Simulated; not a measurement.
# DyRu3B2, r2SCAN: a self-consistent calculation at fixed positions

Program: an electronic-structure code (development build), plane waves with its own PAW datasets. The cell is strained, with displaced atoms. It was generated, and needn't be a real material.

## Input

Lengths are in Å, energies in eV and positions fractional. Keys for the starting density, mixing and convergence are left out.

```yaml
crystal:
  lattice:
    - [5.432989, -0.085569, 0.030637]
    - [-2.7906, 4.682525, -0.064306]
    - [0.016818, -0.031052, 3.111312]
  atoms:
    - { symbol: Dy, position: [0.016494, 0.025418, 0.005852] }
    - { symbol: Ru, position: [0.455637, 0.945068, 0.477288] }
    - { symbol: Ru, position: [0.495273, 0.50201, 0.472243] }
    - { symbol: Ru, position: [0.022922, 0.524745, 0.440138] }
    - { symbol: B, position: [0.366835, 0.752966, 0.949162] }
    - { symbol: B, position: [0.675845, 0.333631, 0.072359] }
kpoints:
  mp_grid: { grid: [4, 4, 6], shift: [0.5, 0.5, 0.5] }
magnetization:
  spin_polarized: true
scf:
  occupations: { method: fermi_dirac, width: 0.1341 }
hamiltonian:
  pseudopotentials: { kind: paw }
  xc: r2scan
basis:
  ecutwfc: 500
```

## Result

- Free energy: -28602.6374 eV per cell, -4767.1062 eV per atom (its zero depends on the PAW datasets)
- Energy extrapolated to zero smearing: -28602.5043 eV per cell
- Valence electrons: 74
- k-points at the start of the run: 48
- Spin: collinear
- Total spin moment of the cell: about 4.8 μB

Electrons near each atom are the smooth valence density's integral over a sphere (radii in Å: Dy 1.40, Ru 1.40, B 1.15). The spheres may overlap, only waves up to 11 Å⁻¹ are summed, and the values aren't ionic charges. The spin moments are the program's own, from other spheres that don't overlap.

| Atom | Electrons | Spin moment, μB |
|---|---|---|
| Dy 1 | 17.88 | 4.92 |
| Ru 2 | 16.36 | -0.03 |
| Ru 3 | 15.46 | -0.03 |
| Ru 4 | 15.76 | -0.05 |
| B 5 | 4.09 | 0.00 |
| B 6 | 3.09 | 0.00 |

Long-wave Fourier components of the smooth valence density, as the integral over the cell of the density times exp(-iG·r), in electrons:

| h k l | d, Å | Re | Im |
|---|---|---|---|
| 1 -1 0 | 4.752 | 0.31 | 1.79 |
| 0 1 0 | 4.637 | 1.28 | 4.26 |
| 1 0 0 | 4.623 | 0.99 | -7.09 |
| 0 0 1 | 3.111 | -13.5 | -7.55 |
| 1 -2 0 | 2.724 | 4.96 | 8.03 |
| 2 -1 0 | 2.715 | 4.96 | 1.85 |
| 1 1 0 | 2.651 | 6.18 | -6.29 |
| 1 -1 1 | 2.626 | 17.3 | 2.12 |
| 0 1 -1 | 2.608 | 18.7 | -8.98 |
| 1 0 -1 | 2.582 | 18.5 | 3.45 |
| 1 -1 -1 | 2.580 | 18.1 | -2.67 |
| 1 0 1 | 2.579 | 18.2 | 1.67 |
| 0 1 1 | 2.559 | 18.4 | -2.39 |
| 2 -2 0 | 2.376 | 32.3 | 0.73 |

This state isn't known to be the ground state. An open f shell has many self-consistent states, and a run often ends in a higher one.
